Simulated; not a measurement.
# In4Au2Li2, r2SCAN: a self-consistent calculation at fixed positions

Program: an electronic-structure code (development build), plane waves with its own PAW datasets. The cell is a known structure type with other elements put in, at an estimated volume. It was generated, and needn't be a real material.

## Input

Lengths are in Å, energies in eV and positions fractional. Keys for the starting density, mixing and convergence are left out.

```yaml
crystal:
  lattice:
    - [4.374084, 0.0, 0.0]
    - [2.187042, -5.165082, 0.0]
    - [0.0, 0.0, -7.040958]
  atoms:
    - { symbol: In, position: [0.36364, 0.27272, 0.94763] }
    - { symbol: In, position: [0.63636, 0.72728, 0.44763] }
    - { symbol: In, position: [0.63636, 0.72728, 0.05237] }
    - { symbol: In, position: [0.36364, 0.27272, 0.55237] }
    - { symbol: Au, position: [0.78946, 0.42108, 0.75] }
    - { symbol: Au, position: [0.21054, 0.57892, 0.25] }
    - { symbol: Li, position: [0.07593, 0.84814, 0.75] }
    - { symbol: Li, position: [0.92407, 0.15186, 0.25] }
kpoints:
  mp_grid: { grid: [5, 4, 3], shift: [0.5, 0.0, 0.5] }
magnetization:
  spin_polarized: false
scf:
  occupations: { method: fermi_dirac }
  lower_state_search: "off"
hamiltonian:
  pseudopotentials: { kind: paw }
  xc: r2scan
basis:
  ecutwfc: 500
```

## Result

- Free energy: -49186.8304 eV per cell, -6148.3538 eV per atom (its zero depends on the PAW datasets)
- Energy extrapolated to zero smearing: -49186.7853 eV per cell
- Valence electrons: 96
- k-points at the start of the run: 22
- Spin: not polarised

Electrons near each atom are the smooth valence density's integral over a sphere (radii in Å: In 1.40, Au 1.40, Li 1.40). The spheres may overlap, only waves up to 11 Å⁻¹ are summed, and the values aren't ionic charges.

| Atom | Electrons |
|---|---|
| In 1 | 11.65 |
| In 2 | 11.65 |
| In 3 | 11.65 |
| In 4 | 11.65 |
| Au 5 | 18.13 |
| Au 6 | 18.13 |
| Li 7 | 2.49 |
| Li 8 | 2.49 |

Long-wave Fourier components of the smooth valence density, as its integral over the cell times exp(-iG·r), in electrons:

| h k l | d, Å | Re | Im |
|---|---|---|---|
| 0 1 0 | 5.165 | -31.3 | 0.00 |
| 0 1 1 | 4.165 | 22.6 | 0.00 |
| 0 1 -1 | 4.165 | -22.6 | 0.00 |
| 1 0 0 | 4.028 | -13.7 | 0.00 |
| 1 1 0 | 4.028 | -13.7 | 0.00 |
| 0 0 2 | 3.521 | -3.35 | 0.00 |
| 1 0 1 | 3.496 | -15.5 | 0.00 |
| 1 0 -1 | 3.496 | 15.5 | 0.00 |
| 1 1 1 | 3.496 | 15.5 | 0.00 |
| 1 1 -1 | 3.496 | -15.5 | 0.00 |
| 0 1 2 | 2.909 | 14.7 | 0.00 |
| 0 1 -2 | 2.909 | 14.7 | 0.00 |
| 1 2 0 | 2.706 | 9.17 | 0.00 |
| 1 -1 0 | 2.706 | 9.17 | 0.00 |

This state isn't known to be the ground state.
